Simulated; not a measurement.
# Bi2Cd2I2Se4, PBE: a self-consistent calculation at fixed positions

Program: an electronic-structure code (development build), plane waves with its own PAW datasets. The cell is strained, with displaced atoms. It was generated, and needn't be a real material.

## Input

Lengths are in Å, energies in eV and positions fractional. Keys for the starting density, mixing and convergence are left out.

```yaml
crystal:
  lattice:
    - [0.068464, 4.31672, 0.03993]
    - [6.756503, -2.04682, -0.123476]
    - [0.310134, -0.094522, -10.181924]
  atoms:
    - { symbol: Bi, position: [0.285824, 0.578369, 0.309668] }
    - { symbol: Bi, position: [0.75719, 0.437112, 0.674295] }
    - { symbol: Cd, position: [0.985479, 0.017977, 0.482083] }
    - { symbol: Cd, position: [0.006069, 0.019221, 0.005714] }
    - { symbol: I, position: [0.328879, 0.743075, 0.924828] }
    - { symbol: I, position: [0.668365, 0.29428, 0.081446] }
    - { symbol: Se, position: [0.87707, 0.840632, 0.262142] }
    - { symbol: Se, position: [0.066732, 0.14426, 0.744473] }
    - { symbol: Se, position: [0.336104, 0.72822, 0.552425] }
    - { symbol: Se, position: [0.663245, 0.292499, 0.444356] }
kpoints:
  mp_grid: { grid: [4, 3, 2], shift: [0.5, 0.5, 0.0] }
magnetization:
  spin_polarized: false
scf:
  occupations: { method: fermi_dirac, width: 0.0121 }
  lower_state_search: "off"
hamiltonian:
  pseudopotentials: { kind: paw }
  xc: pbe
basis:
  ecutwfc: 420
```

## Result

- Free energy: -78208.3616 eV per cell, -7820.8362 eV per atom (its zero depends on the PAW datasets)
- Energy extrapolated to zero smearing: -78208.3616 eV per cell
- Valence electrons: 168
- k-points at the start of the run: 12
- Spin: not polarised

Electrons near each atom are the smooth valence density's integral over a sphere (radii in Å: Bi 1.40, Cd 1.40, I 1.40, Se 1.40). The spheres may overlap, only waves up to 11 Å⁻¹ are summed, and the values aren't ionic charges.

| Atom | Electrons |
|---|---|
| Bi 1 | 12.66 |
| Bi 2 | 12.70 |
| Cd 3 | 18.65 |
| Cd 4 | 18.61 |
| I 5 | 15.09 |
| I 6 | 15.11 |
| Se 7 | 15.03 |
| Se 8 | 14.93 |
| Se 9 | 14.96 |
| Se 10 | 15.05 |

Long-wave Fourier components of the smooth valence density, as its integral over the cell times exp(-iG·r), in electrons:

| h k l | d, Å | Re | Im |
|---|---|---|---|
| 0 0 1 | 10.175 | -13.7 | -4.18 |
| 0 1 0 | 6.782 | 19.3 | -1.36 |
| 0 1 1 | 5.767 | 19.2 | 0.53 |
| 0 1 -1 | 5.527 | -0.13 | -1.18 |
| 0 0 2 | 5.087 | 28.0 | 2.01 |
| 0 1 2 | 4.163 | 8.76 | 2.08 |
| 1 0 0 | 4.151 | 25.3 | 4.73 |
| 1 -1 0 | 4.073 | 9.51 | 4.44 |
| 0 1 -2 | 3.982 | 34.9 | -9.44 |
| 1 0 -1 | 3.850 | -12.2 | -6.66 |
| 1 0 1 | 3.837 | 15.0 | -0.63 |
| 1 -1 -1 | 3.824 | 6.81 | 3.27 |
| 1 -1 1 | 3.740 | -2.07 | -7.34 |
| 0 0 3 | 3.392 | 11.1 | -4.59 |

This state isn't known to be the ground state.
